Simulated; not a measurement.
# Fe2Sb4, HSE06: a self-consistent calculation at fixed positions

Program: an electronic-structure code (development build), plane waves with its own PAW datasets. The cell is strained, with displaced atoms. It was generated, and needn't be a real material.

## Input

Lengths are in Å, energies in eV and positions fractional. Keys for the starting density, mixing and convergence are left out.

```yaml
crystal:
  lattice:
    - [5.692411, -0.019074, 0.027876]
    - [-0.021379, 6.416799, -0.000534]
    - [0.01528, -0.000261, 3.138649]
  atoms:
    - { symbol: Fe, position: [0.978651, 0.999046, 0.016321] }
    - { symbol: Fe, position: [0.482833, 0.511454, 0.525762] }
    - { symbol: Sb, position: [0.207744, 0.355913, 0.952833] }
    - { symbol: Sb, position: [0.818603, 0.638233, 0.025426] }
    - { symbol: Sb, position: [0.32844, 0.855217, 0.52295] }
    - { symbol: Sb, position: [0.687774, 0.155056, 0.475757] }
kpoints:
  mp_grid: { grid: [2, 2, 4], shift: [0, 0, 0] }
magnetization:
  spin_polarized: false
scf:
  occupations: { method: cold, width: 0.0118 }
hamiltonian:
  pseudopotentials: { kind: paw }
  xc: hse06
basis:
  ecutwfc: 420
```

## Result

The hybrid ran on the mesh above. Its free energy and density were then corrected to a 3×3×6 mesh, by adding the change that a PBE run showed between the two meshes.

- Free energy: -34910.6192 eV per cell, -5818.4365 eV per atom (its zero depends on the PAW datasets)
- Valence electrons: 92
- k-points at the start of the run: 12
- Spin: not polarised

Electrons near each atom are the smooth valence density's integral over a sphere (radii in Å: Fe 1.40, Sb 1.40). The spheres may overlap, only waves up to 11 Å⁻¹ are summed, and the values aren't ionic charges.

| Atom | Electrons |
|---|---|
| Fe 1 | 16.00 |
| Fe 2 | 16.34 |
| Sb 3 | 13.34 |
| Sb 4 | 13.25 |
| Sb 5 | 13.25 |
| Sb 6 | 13.29 |

Long-wave Fourier components of the smooth valence density, as its integral over the cell times exp(-iG·r), in electrons:

| h k l | d, Å | Re | Im |
|---|---|---|---|
| 0 1 0 | 6.417 | -1.11 | 0.37 |
| 1 0 0 | 5.692 | -2.23 | 0.22 |
| 1 -1 0 | 4.272 | 16.1 | 3.43 |
| 1 1 0 | 4.244 | 16.4 | 2.86 |
| 0 2 0 | 3.208 | 14.3 | -1.35 |
| 0 0 1 | 3.139 | -0.22 | 1.86 |
| 2 0 0 | 2.846 | -1.94 | 8.60 |
| 0 1 -1 | 2.820 | 1.03 | 3.18 |
| 0 1 1 | 2.819 | 2.67 | -3.99 |
| 1 -2 0 | 2.803 | -28.2 | 0.40 |
| 1 2 0 | 2.787 | 30.2 | -0.56 |
| 1 0 1 | 2.760 | 40.3 | -0.79 |
| 1 0 -1 | 2.737 | 27.9 | 5.00 |
| 2 -1 0 | 2.608 | 19.1 | -3.34 |

This state isn't known to be the ground state.
